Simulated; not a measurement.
# Si4Tb2Co2, PBE: a self-consistent calculation at fixed positions

Program: an electronic-structure code (development build), plane waves with its own PAW datasets. The cell matches entry 1541017 of the Crystallography Open Database, at 1.028 times its volume per atom.

## Input

Lengths are in Å, energies in eV and positions fractional. Keys for the starting density, mixing and convergence are left out.

```yaml
crystal:
  lattice:
    - [2.03918114, 8.21627005, 0.0]
    - [2.03918114, -8.21627005, 0.0]
    - [0.0, 0.0, -4.00872432]
  atoms:
    - { symbol: Si, position: [0.2638, 0.7362, 0.25], spin: 0.0 }
    - { symbol: Si, position: [0.7362, 0.2638, 0.75], spin: 0.0 }
    - { symbol: Tb, position: [0.1117, 0.8883, 0.75], spin: 6.0 }
    - { symbol: Tb, position: [0.8883, 0.1117, 0.25], spin: 6.0 }
    - { symbol: Si, position: [0.4456, 0.5544, 0.75], spin: 0.0 }
    - { symbol: Si, position: [0.5544, 0.4456, 0.25], spin: 0.0 }
    - { symbol: Co, position: [0.6827, 0.3173, 0.25], spin: 3.0 }
    - { symbol: Co, position: [0.3173, 0.6827, 0.75], spin: 3.0 }
kpoints:
  mp_grid: { grid: [5, 5, 5], shift: [0.5, 0.5, 0.0] }
magnetization:
  spin_polarized: true
scf:
  occupations: { method: cold, width: 0.0401 }
hamiltonian:
  pseudopotentials: { kind: paw }
  xc: pbe
basis:
  ecutwfc: 420
```

## Result

- Free energy: -32688.0678 eV per cell, -4086.0085 eV per atom (its zero depends on the PAW datasets)
- Energy extrapolated to zero smearing: -32688.0674 eV per cell
- Valence electrons: 88
- k-points at the start of the run: 27
- Spin: collinear
- Total spin moment of the cell: about 12.0 μB

Electrons near each atom are the smooth valence density's integral over a sphere (radii in Å: Si 1.40, Tb 1.40, Co 1.39). The spheres may overlap, only waves up to 11 Å⁻¹ are summed, and the values aren't ionic charges. The spin moments are the program's own, from other spheres that don't overlap.

| Atom | Electrons | Spin moment, μB |
|---|---|---|
| Si 1 | 3.81 | -0.01 |
| Si 2 | 3.81 | -0.01 |
| Tb 3 | 16.79 | 5.89 |
| Tb 4 | 16.79 | 5.89 |
| Si 5 | 3.52 | -0.01 |
| Si 6 | 3.52 | -0.01 |
| Co 7 | 17.43 | 0.05 |
| Co 8 | 17.43 | 0.05 |

Long-wave Fourier components of the smooth valence density, as its integral over the cell times exp(-iG·r), in electrons:

| h k l | d, Å | Re | Im |
|---|---|---|---|
| 1 -1 0 | 8.216 | -17.2 | 0.00 |
| 2 -2 0 | 4.108 | -25.6 | 0.00 |
| 0 1 0 | 3.958 | 5.41 | 0.00 |
| 1 0 0 | 3.958 | 5.41 | 0.00 |
| 1 -1 1 | 3.603 | 3.60 | 0.00 |
| 1 -1 -1 | 3.603 | -3.60 | 0.00 |
| 1 -2 0 | 3.271 | 12.1 | 0.00 |
| 2 -1 0 | 3.271 | 12.1 | 0.00 |
| 2 -2 1 | 2.869 | 29.3 | 0.00 |
| 2 -2 -1 | 2.869 | -29.3 | 0.00 |
| 0 1 1 | 2.817 | -35.2 | 0.00 |
| 0 1 -1 | 2.817 | 35.2 | 0.00 |
| 1 0 1 | 2.817 | 35.2 | 0.00 |
| 1 0 -1 | 2.817 | -35.2 | 0.00 |

This state isn't known to be the ground state. An open f shell has many self-consistent states, and a run often ends in a higher one.
